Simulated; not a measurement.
# InPb3O2F2Cl2, a composed functional: a self-consistent calculation at fixed positions

Program: an electronic-structure code (development build), plane waves with its own PAW datasets. The cell is a crystal's, with a point defect. It was generated, and needn't be a real material.

## Input

Lengths are in Å, energies in eV and positions fractional. Keys for the starting density, mixing and convergence are left out.

```yaml
crystal:
  lattice:
    - [-5.541287, -0.119429, -0.044299]
    - [-0.119429, -5.749728, 0.034729]
    - [0.108273, 2.836797, 6.179626]
  atoms:
    - { symbol: In, position: [0.777591, 0.903204, 0.293606] }
    - { symbol: Pb, position: [0.217794, 0.410069, 0.288545] }
    - { symbol: Pb, position: [0.787192, 0.614403, 0.715839] }
    - { symbol: Pb, position: [0.204632, 0.099091, 0.704174] }
    - { symbol: O, position: [0.99762, 0.240756, 0.482472] }
    - { symbol: O, position: [0.996871, 0.746101, 0.490278] }
    - { symbol: F, position: [0.492747, 0.243811, 0.501037] }
    - { symbol: F, position: [0.509391, 0.756265, 0.490633] }
    - { symbol: Cl, position: [0.767007, 0.259645, 0.011587] }
    - { symbol: Cl, position: [0.215712, 0.748089, 0.017961] }
kpoints:
  mp_grid: { grid: [3, 4, 3], shift: [0.0, 0.5, 0.5] }
magnetization:
  spin_polarized: false
scf:
  occupations: { method: fermi_dirac }
  lower_state_search: "off"
hamiltonian:
  pseudopotentials: { kind: paw }
  xc: { exchange: { slater: 0.77, rpbe: 0.23 }, correlation: lda }
basis:
  ecutwfc: 420
```

## Result

- Free energy: -45436.8860 eV per cell, -4543.6886 eV per atom (its zero depends on the PAW datasets)
- Energy extrapolated to zero smearing: -45436.8380 eV per cell
- Valence electrons: 95
- k-points at the start of the run: 18
- Spin: not polarised

Electrons near each atom are the smooth valence density's integral over a sphere (radii in Å: In 1.40, Pb 1.40, O 0.95, F 0.96, Cl 1.28). The spheres may overlap, only waves up to 11 Å⁻¹ are summed, and the values aren't ionic charges.

| Atom | Electrons |
|---|---|
| In 1 | 11.31 |
| Pb 2 | 11.94 |
| Pb 3 | 11.87 |
| Pb 4 | 11.92 |
| O 5 | 5.63 |
| O 6 | 5.66 |
| F 7 | 6.66 |
| F 8 | 6.67 |
| Cl 9 | 6.16 |
| Cl 10 | 6.16 |

Long-wave Fourier components of the smooth valence density, as its integral over the cell times exp(-iG·r), in electrons:

| h k l | d, Å | Re | Im |
|---|---|---|---|
| 0 0 1 | 6.196 | -24.1 | -1.88 |
| 1 0 0 | 5.537 | 9.67 | 0.06 |
| 0 1 0 | 5.238 | 0.29 | 0.88 |
| 0 1 -1 | 5.187 | -1.50 | -1.14 |
| 1 0 -1 | 4.162 | 2.12 | -0.38 |
| 1 0 1 | 4.096 | 0.64 | 0.81 |
| 1 1 -1 | 3.874 | -12.3 | 1.30 |
| 1 1 0 | 3.867 | -12.7 | 1.05 |
| 1 -1 0 | 3.746 | 12.2 | 0.42 |
| 1 -1 1 | 3.703 | 13.3 | 1.48 |
| 0 1 1 | 3.374 | -1.83 | 0.67 |
| 0 1 -2 | 3.334 | 1.48 | -0.30 |
| 0 0 2 | 3.098 | 0.49 | 1.03 |
| 1 1 -2 | 2.905 | 30.0 | 0.97 |

This state isn't known to be the ground state.
